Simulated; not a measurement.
# Mo2As4, PBE: a self-consistent calculation at fixed positions

Program: an electronic-structure code (development build), plane waves with its own PAW datasets. The cell is strained, with displaced atoms. It was generated, and needn't be a real material.

## Input

Lengths are in Å, energies in eV and positions fractional. Keys for the starting density, mixing and convergence are left out.

```yaml
crystal:
  lattice:
    - [-0.03587, 3.334984, -0.011486]
    - [4.572366, -1.71677, -0.006852]
    - [-0.753281, 1.699065, -6.855385]
  atoms:
    - { symbol: Mo, position: [0.854546, 0.394662, 0.698459] }
    - { symbol: Mo, position: [0.145701, 0.607933, 0.294626] }
    - { symbol: As, position: [0.164041, 0.254857, 0.965842] }
    - { symbol: As, position: [0.894486, 0.745178, 0.027807] }
    - { symbol: As, position: [0.594188, 0.804438, 0.607098] }
    - { symbol: As, position: [0.400628, 0.18592, 0.389537] }
kpoints:
  mp_grid: { grid: [6, 4, 3], shift: [0.0, 0.0, 0.0] }
magnetization:
  spin_polarized: false
scf:
  occupations: { method: fermi_dirac }
  lower_state_search: "off"
hamiltonian:
  pseudopotentials: { kind: paw }
  xc: pbe
basis:
  ecutwfc: 420
```

## Result

- Free energy: -29337.9654 eV per cell, -4889.6609 eV per atom (its zero depends on the PAW datasets)
- Energy extrapolated to zero smearing: -29337.9291 eV per cell
- Valence electrons: 88
- k-points at the start of the run: 38
- Spin: not polarised

Electrons near each atom are the smooth valence density's integral over a sphere (radii in Å: Mo 1.40, As 1.40). The spheres may overlap, only waves up to 11 Å⁻¹ are summed, and the values aren't ionic charges.

| Atom | Electrons |
|---|---|
| Mo 1 | 12.75 |
| Mo 2 | 12.74 |
| As 3 | 14.26 |
| As 4 | 14.27 |
| As 5 | 14.17 |
| As 6 | 14.15 |

Long-wave Fourier components of the smooth valence density, as its integral over the cell times exp(-iG·r), in electrons:

| h k l | d, Å | Re | Im |
|---|---|---|---|
| 0 0 1 | 6.851 | -1.72 | 0.15 |
| 0 1 0 | 4.529 | -8.39 | 0.41 |
| 0 1 -1 | 3.973 | -5.10 | 0.46 |
| 0 1 1 | 3.610 | -0.72 | -0.52 |
| 0 0 2 | 3.426 | 10.0 | 0.26 |
| 1 -1 1 | 3.099 | 3.78 | -1.64 |
| 1 0 0 | 3.050 | 6.17 | -2.73 |
| 1 -1 0 | 3.042 | 4.01 | -2.88 |
| 1 0 1 | 3.012 | 6.77 | -2.76 |
| 0 1 -2 | 2.880 | -9.66 | -0.60 |
| 1 -1 2 | 2.647 | 34.7 | -0.49 |
| 1 0 -1 | 2.605 | 34.6 | -1.91 |
| 0 1 2 | 2.605 | 28.1 | 1.31 |
| 1 -1 -1 | 2.543 | 23.1 | -3.26 |

This state isn't known to be the ground state.
